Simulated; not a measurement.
# Pt3Pb, LDA: a self-consistent calculation at fixed positions

Program: an electronic-structure code (development build), plane waves with its own PAW datasets. The cell matches entry 1523554 of the Crystallography Open Database, at 0.998 times its volume per atom.

## Input

Lengths are in Å, energies in eV and positions fractional. Keys for the starting density, mixing and convergence are left out.

```yaml
crystal:
  lattice:
    - [4.0552469, 0.0, 0.0]
    - [0.0, 4.0552469, 0.0]
    - [0.0, 0.0, 4.0552469]
  atoms:
    - { symbol: Pt, position: [0.0, 0.5, 0.5] }
    - { symbol: Pt, position: [0.5, 0.0, 0.5] }
    - { symbol: Pt, position: [0.5, 0.5, 0.0] }
    - { symbol: Pb, position: [0.0, 0.0, 0.0] }
kpoints:
  mp_grid: { grid: [5, 5, 5], shift: [0.5, 0.5, 0.5] }
magnetization:
  spin_polarized: false
scf:
  occupations: { method: gaussian, width: 0.0535 }
  lower_state_search: "off"
hamiltonian:
  pseudopotentials: { kind: paw }
  xc: lda
basis:
  ecutwfc: 420
```

## Result

- Free energy: -48337.6348 eV per cell, -12084.4087 eV per atom (its zero depends on the PAW datasets)
- Energy extrapolated to zero smearing: -48337.6338 eV per cell
- Valence electrons: 68
- k-points at the start of the run: 10
- Spin: not polarised

Electrons near each atom are the smooth valence density's integral over a sphere (radii in Å: Pt 1.40, Pb 1.40). The spheres may overlap, only waves up to 11 Å⁻¹ are summed, and the values aren't ionic charges.

| Atom | Electrons |
|---|---|
| Pt 1 | 17.04 |
| Pt 2 | 17.04 |
| Pt 3 | 17.04 |
| Pb 4 | 12.23 |

Long-wave Fourier components of the smooth valence density, as its integral over the cell times exp(-iG·r), in electrons:

| h k l | d, Å | Re | Im |
|---|---|---|---|
| 0 0 1 | 4.055 | -3.92 | 0.00 |
| 0 1 0 | 4.055 | -3.92 | 0.00 |
| 1 0 0 | 4.055 | -3.92 | 0.00 |
| 0 1 1 | 2.868 | -3.29 | 0.00 |
| 0 1 -1 | 2.868 | -3.29 | 0.00 |
| 1 0 1 | 2.868 | -3.29 | 0.00 |
| 1 0 -1 | 2.868 | -3.29 | 0.00 |
| 1 1 0 | 2.868 | -3.29 | 0.00 |
| 1 -1 0 | 2.868 | -3.29 | 0.00 |
| 1 1 1 | 2.341 | 29.9 | 0.00 |
| 1 1 -1 | 2.341 | 29.9 | 0.00 |
| 1 -1 1 | 2.341 | 29.9 | 0.00 |
| 1 -1 -1 | 2.341 | 29.9 | 0.00 |
| 0 0 2 | 2.028 | 23.9 | 0.00 |

This state isn't known to be the ground state.
